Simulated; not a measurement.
# Na3Zr2SrS6, PBE: a self-consistent calculation at fixed positions

Program: an electronic-structure code (development build), plane waves with its own PAW datasets. The cell is a crystal's, with a point defect. It was generated, and needn't be a real material.

## Input

Lengths are in Å, energies in eV and positions fractional. Keys for the starting density, mixing and convergence are left out.

```yaml
crystal:
  lattice:
    - [6.671725, -0.086077, -0.01806]
    - [3.410504, -5.827965, -0.017643]
    - [2.272217, -0.038937, -6.713902]
  atoms:
    - { symbol: Na, position: [0.994419, 0.002033, 0.004862] }
    - { symbol: Na, position: [0.157151, 0.688334, 0.500515] }
    - { symbol: Na, position: [0.842321, 0.313386, 0.499883] }
    - { symbol: Zr, position: [0.657303, 0.667926, 0.005436] }
    - { symbol: Zr, position: [0.33516, 0.333118, 0.001301] }
    - { symbol: Sr, position: [0.502098, 0.002412, 0.500441] }
    - { symbol: S, position: [0.92207, 0.636025, 0.23141] }
    - { symbol: S, position: [0.439642, 0.635862, 0.776349] }
    - { symbol: S, position: [0.089009, 0.355191, 0.771609] }
    - { symbol: S, position: [0.564047, 0.371564, 0.224088] }
    - { symbol: S, position: [0.285196, 0.003316, 0.222035] }
    - { symbol: S, position: [0.713437, 0.003187, 0.777272] }
kpoints:
  mp_grid: { grid: [4, 3, 3], shift: [0.5, 0.5, 0.0] }
magnetization:
  spin_polarized: false
scf:
  occupations: { method: gaussian, width: 0.0153 }
  lower_state_search: "off"
hamiltonian:
  pseudopotentials: { kind: paw }
  xc: pbe
total_charge: 1
basis:
  ecutwfc: 420
```

## Result

- Free energy: -21810.2144 eV per cell, -1817.5179 eV per atom (its zero depends on the PAW datasets)
- Energy extrapolated to zero smearing: -21810.2144 eV per cell
- Valence electrons: 96
- k-points at the start of the run: 18
- Spin: not polarised

Electrons near each atom are the smooth valence density's integral over a sphere (radii in Å: Na 1.40, Zr 1.40, Sr 1.40, S 1.32). The spheres may overlap, only waves up to 11 Å⁻¹ are summed, and the values aren't ionic charges.

| Atom | Electrons |
|---|---|
| Na 1 | 8.30 |
| Na 2 | 8.26 |
| Na 3 | 8.27 |
| Zr 4 | 9.82 |
| Zr 5 | 9.82 |
| Sr 6 | 8.09 |
| S 7 | 5.37 |
| S 8 | 5.37 |
| S 9 | 5.36 |
| S 10 | 5.39 |
| S 11 | 5.42 |
| S 12 | 5.40 |

Long-wave Fourier components of the smooth valence density, as its integral over the cell times exp(-iG·r), in electrons:

| h k l | d, Å | Re | Im |
|---|---|---|---|
| 0 0 1 | 6.708 | 8.43 | -0.61 |
| 0 1 0 | 5.784 | -2.88 | -0.38 |
| 1 1 0 | 5.597 | -1.95 | -0.03 |
| 1 0 0 | 5.487 | -3.30 | -0.03 |
| 1 1 1 | 5.075 | -4.20 | -0.34 |
| 1 0 1 | 4.984 | -4.20 | -0.45 |
| 0 1 1 | 4.386 | -0.85 | 0.21 |
| 0 1 -1 | 4.374 | -1.84 | -0.39 |
| 1 1 -1 | 3.794 | -0.24 | -0.10 |
| 1 0 -1 | 3.763 | -2.63 | 0.16 |
| 0 0 2 | 3.354 | 20.8 | -0.94 |
| 1 1 2 | 3.330 | 4.21 | 0.01 |
| 1 2 0 | 3.325 | -0.21 | 0.85 |
| 1 0 2 | 3.301 | 3.90 | 0.16 |

This state isn't known to be the ground state.
